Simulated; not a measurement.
# In6U2, PBE: a self-consistent calculation at fixed positions

Program: an electronic-structure code (development build), plane waves with its own PAW datasets. The cell matches entry 1538102 of the Crystallography Open Database, at 1.014 times its volume per atom.

## Input

Lengths are in Å, energies in eV and positions fractional. Keys for the starting density, mixing and convergence are left out.

```yaml
crystal:
  lattice:
    - [4.61569532, 4.61569532, 0.0]
    - [4.61569532, -4.61569532, 0.0]
    - [0.0, 0.0, 4.61569532]
  atoms:
    - { symbol: In, position: [0.25, 0.75, 0.5] }
    - { symbol: In, position: [0.75, 0.25, 0.5] }
    - { symbol: In, position: [0.25, 0.25, 0.5] }
    - { symbol: In, position: [0.75, 0.75, 0.5] }
    - { symbol: In, position: [0.0, 0.5, 0.0] }
    - { symbol: In, position: [0.5, 0.0, 0.0] }
    - { symbol: U, position: [0.0, 0.0, 0.0], spin: 2.0 }
    - { symbol: U, position: [0.5, 0.5, 0.0], spin: -2.0 }
kpoints:
  mp_grid: { grid: [3, 3, 4], shift: [0.0, 0.0, 0.5] }
magnetization:
  spin_polarized: true
scf:
  occupations: { method: fermi_dirac }
hamiltonian:
  pseudopotentials: { kind: paw }
  xc: pbe
basis:
  ecutwfc: 420
```

## Result

- Free energy: -61768.4961 eV per cell, -7721.0620 eV per atom (its zero depends on the PAW datasets)
- Energy extrapolated to zero smearing: -61768.3136 eV per cell
- Valence electrons: 106
- k-points at the start of the run: 6
- Spin: collinear
- Total spin moment of the cell: about 0.0 μB

Electrons near each atom are the smooth valence density's integral over a sphere (radii in Å: In 1.40, U 1.40). The spheres may overlap, only waves up to 11 Å⁻¹ are summed, and the values aren't ionic charges. The spin moments are the program's own, from other spheres that don't overlap.

| Atom | Electrons | Spin moment, μB |
|---|---|---|
| In 1 | 11.52 | 0.00 |
| In 2 | 11.52 | 0.00 |
| In 3 | 11.52 | 0.00 |
| In 4 | 11.52 | 0.00 |
| In 5 | 11.52 | 0.00 |
| In 6 | 11.52 | 0.00 |
| U 7 | 10.89 | 2.40 |
| U 8 | 10.89 | -2.40 |

Long-wave Fourier components of the smooth valence density, as the integral over the cell of the density times exp(-iG·r), in electrons:

| h k l | d, Å | Re | Im |
|---|---|---|---|
| 0 0 1 | 4.616 | -1.80 | 0.00 |
| 1 1 0 | 4.616 | -1.79 | 0.00 |
| 1 -1 0 | 4.616 | -1.79 | 0.00 |
| 0 2 0 | 3.264 | -3.97 | 0.00 |
| 1 1 1 | 3.264 | -3.94 | 0.00 |
| 1 1 -1 | 3.264 | -3.94 | 0.00 |
| 1 -1 1 | 3.264 | -3.94 | 0.00 |
| 1 -1 -1 | 3.264 | -3.94 | 0.00 |
| 2 0 0 | 3.264 | -3.97 | 0.00 |
| 0 2 1 | 2.665 | 49.1 | 0.00 |
| 0 2 -1 | 2.665 | 49.1 | 0.00 |
| 2 0 1 | 2.665 | 49.1 | 0.00 |
| 2 0 -1 | 2.665 | 49.1 | 0.00 |
| 0 0 2 | 2.308 | 40.7 | 0.00 |

This state isn't known to be the ground state. An open f shell has many self-consistent states, and a run often ends in a higher one.
